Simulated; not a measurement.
# SbS4Cu3, a composed functional: a self-consistent calculation at fixed positions

Program: an electronic-structure code (development build), plane waves with its own PAW datasets. The cell matches entry 1538022 of the Crystallography Open Database, at 1.016 times its volume per atom.

## Input

Lengths are in Å, energies in eV and positions fractional. Keys for the starting density, mixing and convergence are left out.

```yaml
crystal:
  lattice:
    - [0.0, 5.408464, 0.0]
    - [5.408464, 0.0, 0.0]
    - [2.704232, 2.704232, -5.408464]
  atoms:
    - { symbol: Sb, position: [0.0, 0.0, 0.0] }
    - { symbol: S, position: [0.375, 0.375, 0.75] }
    - { symbol: S, position: [0.625, 0.125, 0.25] }
    - { symbol: S, position: [0.875, 0.875, 0.75] }
    - { symbol: S, position: [0.125, 0.625, 0.25] }
    - { symbol: Cu, position: [0.75, 0.25, 0.5] }
    - { symbol: Cu, position: [0.25, 0.75, 0.5] }
    - { symbol: Cu, position: [0.5, 0.5, 0.0] }
kpoints:
  mp_grid: { grid: [2, 2, 2], shift: [0, 0, 0] }
magnetization:
  spin_polarized: false
scf:
  occupations: { method: cold, width: 0.089 }
hamiltonian:
  pseudopotentials: { kind: paw }
  xc:
    exchange: pbe
    correlation: pbe
    exx: { coeff: 0.25, omega: 0.172 }
basis:
  ecutwfc: 420
```

## Result

The hybrid ran on the mesh above. Its free energy and density were then corrected to a 4×4×4 mesh, by adding the change that a PBE run showed between the two meshes.

- Free energy: -29973.9752 eV per cell, -3746.7469 eV per atom (its zero depends on the PAW datasets)
- Valence electrons: 96
- k-points at the start of the run: 4
- Spin: not polarised

Electrons near each atom are the smooth valence density's integral over a sphere (radii in Å: Sb 1.40, S 1.32, Cu 1.40). The spheres may overlap, only waves up to 11 Å⁻¹ are summed, and the values aren't ionic charges.

| Atom | Electrons |
|---|---|
| Sb 1 | 13.32 |
| S 2 | 5.48 |
| S 3 | 5.48 |
| S 4 | 5.48 |
| S 5 | 5.48 |
| Cu 6 | 18.69 |
| Cu 7 | 18.69 |
| Cu 8 | 18.68 |

Long-wave Fourier components of the smooth valence density, as its integral over the cell times exp(-iG·r), in electrons:

| h k l | d, Å | Re | Im |
|---|---|---|---|
| 0 0 1 | 5.409 | -5.12 | 0.00 |
| 0 1 0 | 4.838 | -5.32 | 0.00 |
| 0 1 1 | 4.838 | -5.32 | 0.00 |
| 1 0 0 | 4.838 | -5.32 | 0.00 |
| 1 0 1 | 4.838 | -5.32 | 0.00 |
| 1 1 1 | 3.824 | -5.80 | 0.00 |
| 1 -1 0 | 3.824 | -5.80 | 0.00 |
| 1 1 0 | 3.123 | 53.7 | 11.2 |
| 1 1 2 | 3.123 | 53.7 | -11.2 |
| 1 -1 1 | 3.123 | 53.7 | 11.2 |
| 1 -1 -1 | 3.123 | 53.7 | -11.2 |
| 0 1 2 | 3.000 | -6.02 | 0.00 |
| 0 1 -1 | 3.000 | -6.02 | 0.00 |
| 1 0 2 | 3.000 | -6.02 | 0.00 |

This state isn't known to be the ground state.
